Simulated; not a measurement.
# Cu4Bi4S8, r2SCAN: a self-consistent calculation at fixed positions

Program: an electronic-structure code (development build), plane waves with its own PAW datasets. The cell is strained, with displaced atoms. It was generated, and needn't be a real material.

## Input

Lengths are in Å, energies in eV and positions fractional. Keys for the starting density, mixing and convergence are left out.

```yaml
crystal:
  lattice:
    - [6.371366, 0.03799, -0.111771]
    - [0.024223, 4.055581, 0.062939]
    - [-0.265086, 0.234112, 14.757913]
  atoms:
    - { symbol: Cu, position: [0.756035, 0.749177, 0.17672] }
    - { symbol: Cu, position: [0.732072, 0.224944, 0.678651] }
    - { symbol: Cu, position: [0.259187, 0.807634, 0.339416] }
    - { symbol: Cu, position: [0.242041, 0.281127, 0.832547] }
    - { symbol: Bi, position: [0.238189, 0.236337, 0.062442] }
    - { symbol: Bi, position: [0.285735, 0.772225, 0.549632] }
    - { symbol: Bi, position: [0.696485, 0.232447, 0.423521] }
    - { symbol: Bi, position: [0.811367, 0.743978, 0.938969] }
    - { symbol: S, position: [0.609084, 0.248054, 0.115037] }
    - { symbol: S, position: [0.885221, 0.675867, 0.608995] }
    - { symbol: S, position: [0.151214, 0.237015, 0.392859] }
    - { symbol: S, position: [0.3497, 0.732723, 0.902134] }
    - { symbol: S, position: [0.129804, 0.734378, 0.181153] }
    - { symbol: S, position: [0.396995, 0.215366, 0.675283] }
    - { symbol: S, position: [0.598964, 0.752696, 0.324769] }
    - { symbol: S, position: [0.856173, 0.242706, 0.806711] }
kpoints:
  mp_grid: { grid: [3, 5, 2], shift: [0.0, 0.0, 0.5] }
magnetization:
  spin_polarized: false
scf:
  occupations: { method: fermi_dirac }
  lower_state_search: "off"
hamiltonian:
  pseudopotentials: { kind: paw }
  xc: r2scan
basis:
  ecutwfc: 500
```

## Result

- Free energy: -83418.5600 eV per cell, -5213.6600 eV per atom (its zero depends on the PAW datasets)
- Energy extrapolated to zero smearing: -83418.5234 eV per cell
- Valence electrons: 184
- k-points at the start of the run: 15
- Spin: not polarised

Electrons near each atom are the smooth valence density's integral over a sphere (radii in Å: Cu 1.40, Bi 1.40, S 1.32). The spheres may overlap, only waves up to 11 Å⁻¹ are summed, and the values aren't ionic charges.

| Atom | Electrons |
|---|---|
| Cu 1 | 18.45 |
| Cu 2 | 19.00 |
| Cu 3 | 18.92 |
| Cu 4 | 18.42 |
| Bi 5 | 12.69 |
| Bi 6 | 12.59 |
| Bi 7 | 12.67 |
| Bi 8 | 12.55 |
| S 9 | 5.36 |
| S 10 | 5.21 |
| S 11 | 5.42 |
| S 12 | 5.26 |
| S 13 | 5.28 |
| S 14 | 5.35 |
| S 15 | 5.48 |
| S 16 | 5.42 |

Long-wave Fourier components of the smooth valence density, as the integral over the cell of the density times exp(-iG·r), in electrons:

| h k l | d, Å | Re | Im |
|---|---|---|---|
| 0 0 1 | 14.745 | -1.04 | -2.09 |
| 0 0 2 | 7.373 | -11.3 | 5.29 |
| 1 0 0 | 6.368 | -4.38 | -2.92 |
| 1 0 -1 | 5.924 | 10.4 | -2.06 |
| 1 0 1 | 5.771 | 7.64 | 3.62 |
| 0 0 3 | 4.915 | 1.34 | -5.41 |
| 1 0 -2 | 4.907 | -29.5 | -10.8 |
| 1 0 2 | 4.736 | 30.3 | -8.29 |
| 0 1 0 | 4.054 | 6.94 | -0.86 |
| 1 0 -3 | 3.960 | -5.90 | -1.62 |
| 0 1 1 | 3.941 | 37.2 | -7.73 |
| 0 1 -1 | 3.877 | -51.6 | 4.50 |
| 1 0 3 | 3.825 | -6.94 | 8.59 |
| 0 0 4 | 3.686 | -39.6 | 5.90 |

This state isn't known to be the ground state.
